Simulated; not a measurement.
# Ce3Pd3Mg3, PBE: a self-consistent calculation at fixed positions

Program: an electronic-structure code (development build), plane waves with its own PAW datasets. The cell is strained, with displaced atoms. It was generated, and needn't be a real material.

## Input

Lengths are in Å, energies in eV and positions fractional. Keys for the starting density, mixing and convergence are left out.

```yaml
crystal:
  lattice:
    - [3.853525, 6.628342, -0.028948]
    - [-3.764352, 6.576858, 0.032165]
    - [-0.032685, 0.000993, 4.042549]
  atoms:
    - { symbol: Ce, position: [0.597435, 0.401971, 0.457738] }
    - { symbol: Ce, position: [0.404184, 0.000537, 0.406228] }
    - { symbol: Ce, position: [0.024916, 0.575829, 0.497886] }
    - { symbol: Pd, position: [0.977075, 0.037133, 0.503129] }
    - { symbol: Mg, position: [0.212311, 0.772345, 0.045331] }
    - { symbol: Mg, position: [0.73943, 0.00625, 0.057297] }
    - { symbol: Mg, position: [0.006496, 0.241902, 0.945555] }
    - { symbol: Pd, position: [0.394654, 0.34138, 0.984864] }
    - { symbol: Pd, position: [0.668118, 0.654101, 0.078171] }
kpoints:
  mp_grid: { grid: [3, 3, 5], shift: [0.5, 0.5, 0.0] }
magnetization:
  spin_polarized: false
scf:
  occupations: { method: fermi_dirac }
  lower_state_search: "off"
hamiltonian:
  pseudopotentials: { kind: paw }
  xc: pbe
basis:
  ecutwfc: 420
```

## Result

- Free energy: -46420.2634 eV per cell, -5157.8070 eV per atom (its zero depends on the PAW datasets)
- Energy extrapolated to zero smearing: -46419.8926 eV per cell
- Valence electrons: 120
- k-points at the start of the run: 23
- Spin: not polarised

Electrons near each atom are the smooth valence density's integral over a sphere (radii in Å: Ce 1.40, Pd 1.40, Mg 1.40). The spheres may overlap, only waves up to 11 Å⁻¹ are summed, and the values aren't ionic charges.

| Atom | Electrons |
|---|---|
| Ce 1 | 9.51 |
| Ce 2 | 9.38 |
| Ce 3 | 9.32 |
| Pd 4 | 17.41 |
| Mg 5 | 9.08 |
| Mg 6 | 9.15 |
| Mg 7 | 9.15 |
| Pd 8 | 17.44 |
| Pd 9 | 17.35 |

Long-wave Fourier components of the smooth valence density, as its integral over the cell times exp(-iG·r), in electrons:

| h k l | d, Å | Re | Im |
|---|---|---|---|
| 1 0 0 | 6.637 | -0.43 | 5.01 |
| 1 1 0 | 6.602 | 10.6 | 1.32 |
| 0 1 0 | 6.559 | 1.85 | -5.66 |
| 0 0 1 | 4.042 | 16.1 | -13.2 |
| 2 1 0 | 3.833 | 23.7 | -10.3 |
| 1 -1 0 | 3.808 | 22.6 | 0.47 |
| 1 2 0 | 3.789 | 23.4 | -6.37 |
| 1 0 -1 | 3.474 | -23.3 | -8.04 |
| 0 1 1 | 3.463 | -2.98 | 0.33 |
| 1 1 1 | 3.448 | -11.9 | 5.66 |
| 1 1 -1 | 3.446 | -5.98 | 1.71 |
| 1 0 1 | 3.431 | -11.6 | 8.43 |
| 0 1 -1 | 3.420 | -22.5 | 3.55 |
| 2 0 0 | 3.318 | 10.9 | -1.73 |

This state isn't known to be the ground state.
